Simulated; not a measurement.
# Be4Te4, r2SCAN: a self-consistent calculation at fixed positions

Program: an electronic-structure code (development build), plane waves with its own PAW datasets. The cell is a known structure type with other elements put in, then strained and with its atoms displaced. It was generated, and needn't be a real material.

## Input

Lengths are in Å, energies in eV and positions fractional. Keys for the starting density, mixing and convergence are left out.

```yaml
crystal:
  lattice:
    - [6.016816, -0.064955, -0.039358]
    - [-0.060397, 5.631535, -0.110882]
    - [-0.023289, -0.070561, 3.446161]
  atoms:
    - { symbol: Be, position: [0.179832, 0.990421, 0.261222] }
    - { symbol: Be, position: [0.846161, 0.99894, 0.774592] }
    - { symbol: Be, position: [0.706901, 0.510568, 0.746667] }
    - { symbol: Be, position: [0.293866, 0.482616, 0.223427] }
    - { symbol: Te, position: [0.576688, 0.22627, 0.240552] }
    - { symbol: Te, position: [0.428168, 0.782933, 0.711394] }
    - { symbol: Te, position: [0.088599, 0.245689, 0.723359] }
    - { symbol: Te, position: [0.940586, 0.761523, 0.228066] }
kpoints:
  mp_grid: { grid: [3, 3, 5], shift: [0.0, 0.0, 0.0] }
magnetization:
  spin_polarized: false
scf:
  occupations: { method: fermi_dirac }
  lower_state_search: "off"
hamiltonian:
  pseudopotentials: { kind: paw }
  xc: r2scan
basis:
  ecutwfc: 500
```

## Result

- Free energy: -28345.0218 eV per cell, -3543.1277 eV per atom (its zero depends on the PAW datasets)
- Energy extrapolated to zero smearing: -28345.0022 eV per cell
- Valence electrons: 72
- k-points at the start of the run: 23
- Spin: not polarised

Electrons near each atom are the smooth valence density's integral over a sphere (radii in Å: Be 1.31, Te 1.40). The spheres may overlap, only waves up to 11 Å⁻¹ are summed, and the values aren't ionic charges.

| Atom | Electrons |
|---|---|
| Be 1 | 3.02 |
| Be 2 | 2.77 |
| Be 3 | 2.07 |
| Be 4 | 2.18 |
| Te 5 | 14.49 |
| Te 6 | 14.48 |
| Te 7 | 14.72 |
| Te 8 | 14.78 |

Long-wave Fourier components of the smooth valence density, as its integral over the cell times exp(-iG·r), in electrons:

| h k l | d, Å | Re | Im |
|---|---|---|---|
| 1 0 0 | 6.015 | 0.56 | -2.00 |
| 0 1 0 | 5.627 | 6.13 | -0.14 |
| 1 -1 0 | 4.155 | -0.81 | -1.13 |
| 1 1 0 | 4.065 | -1.14 | 0.73 |
| 0 0 1 | 3.444 | -2.05 | -0.38 |
| 2 0 0 | 3.008 | 21.0 | -2.33 |
| 1 0 -1 | 3.007 | -13.2 | 3.23 |
| 0 1 -1 | 2.992 | -0.68 | 0.04 |
| 1 0 1 | 2.971 | 16.0 | 1.95 |
| 0 1 1 | 2.886 | -0.03 | 0.13 |
| 0 2 0 | 2.813 | -32.5 | 1.95 |
| 1 1 -1 | 2.679 | -31.3 | 7.45 |
| 1 -1 1 | 2.678 | -27.3 | -3.06 |
| 2 -1 0 | 2.677 | 29.3 | -2.22 |

This state isn't known to be the ground state.
